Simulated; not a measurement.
# Rh3Np, PBE: a self-consistent calculation at fixed positions

Program: an electronic-structure code (development build), plane waves with its own PAW datasets. The cell matches entry 1523565 of the Crystallography Open Database, at 1.010 times its volume per atom.

## Input

Lengths are in Å, energies in eV and positions fractional. Keys for the starting density, mixing and convergence are left out.

```yaml
crystal:
  lattice:
    - [4.046844, 0.0, 0.0]
    - [0.0, 4.046844, 0.0]
    - [0.0, 0.0, 4.046844]
  atoms:
    - { symbol: Rh, position: [0.0, 0.5, 0.5] }
    - { symbol: Rh, position: [0.5, 0.0, 0.5] }
    - { symbol: Rh, position: [0.5, 0.5, 0.0] }
    - { symbol: Np, position: [0.0, 0.0, 0.0] }
kpoints:
  mp_grid: { grid: [5, 5, 5], shift: [0.5, 0.5, 0.5] }
magnetization:
  spin_polarized: false
scf:
  occupations: { method: fermi_dirac }
  lower_state_search: "off"
hamiltonian:
  pseudopotentials: { kind: paw }
  xc: pbe
basis:
  ecutwfc: 420
```

## Result

- Free energy: -33774.8706 eV per cell, -8443.7177 eV per atom (its zero depends on the PAW datasets)
- Energy extrapolated to zero smearing: -33774.7062 eV per cell
- Valence electrons: 66
- k-points at the start of the run: 10
- Spin: not polarised

Electrons near each atom are the smooth valence density's integral over a sphere (radii in Å: Rh 1.40, Np 1.40). The spheres may overlap, only waves up to 11 Å⁻¹ are summed, and the values aren't ionic charges.

| Atom | Electrons |
|---|---|
| Rh 1 | 16.33 |
| Rh 2 | 16.33 |
| Rh 3 | 16.33 |
| Np 4 | 12.27 |

Long-wave Fourier components of the smooth valence density, as the integral over the cell of the density times exp(-iG·r), in electrons:

| h k l | d, Å | Re | Im |
|---|---|---|---|
| 0 0 1 | 4.047 | -3.87 | 0.00 |
| 0 1 0 | 4.047 | -3.87 | 0.00 |
| 1 0 0 | 4.047 | -3.87 | 0.00 |
| 0 1 1 | 2.862 | -4.29 | 0.00 |
| 0 1 -1 | 2.862 | -4.29 | 0.00 |
| 1 0 1 | 2.862 | -4.29 | 0.00 |
| 1 0 -1 | 2.862 | -4.29 | 0.00 |
| 1 1 0 | 2.862 | -4.29 | 0.00 |
| 1 -1 0 | 2.862 | -4.29 | 0.00 |
| 1 1 1 | 2.336 | 28.8 | 0.00 |
| 1 1 -1 | 2.336 | 28.8 | 0.00 |
| 1 -1 1 | 2.336 | 28.8 | 0.00 |
| 1 -1 -1 | 2.336 | 28.8 | 0.00 |
| 0 0 2 | 2.023 | 23.1 | 0.00 |

This state isn't known to be the ground state.
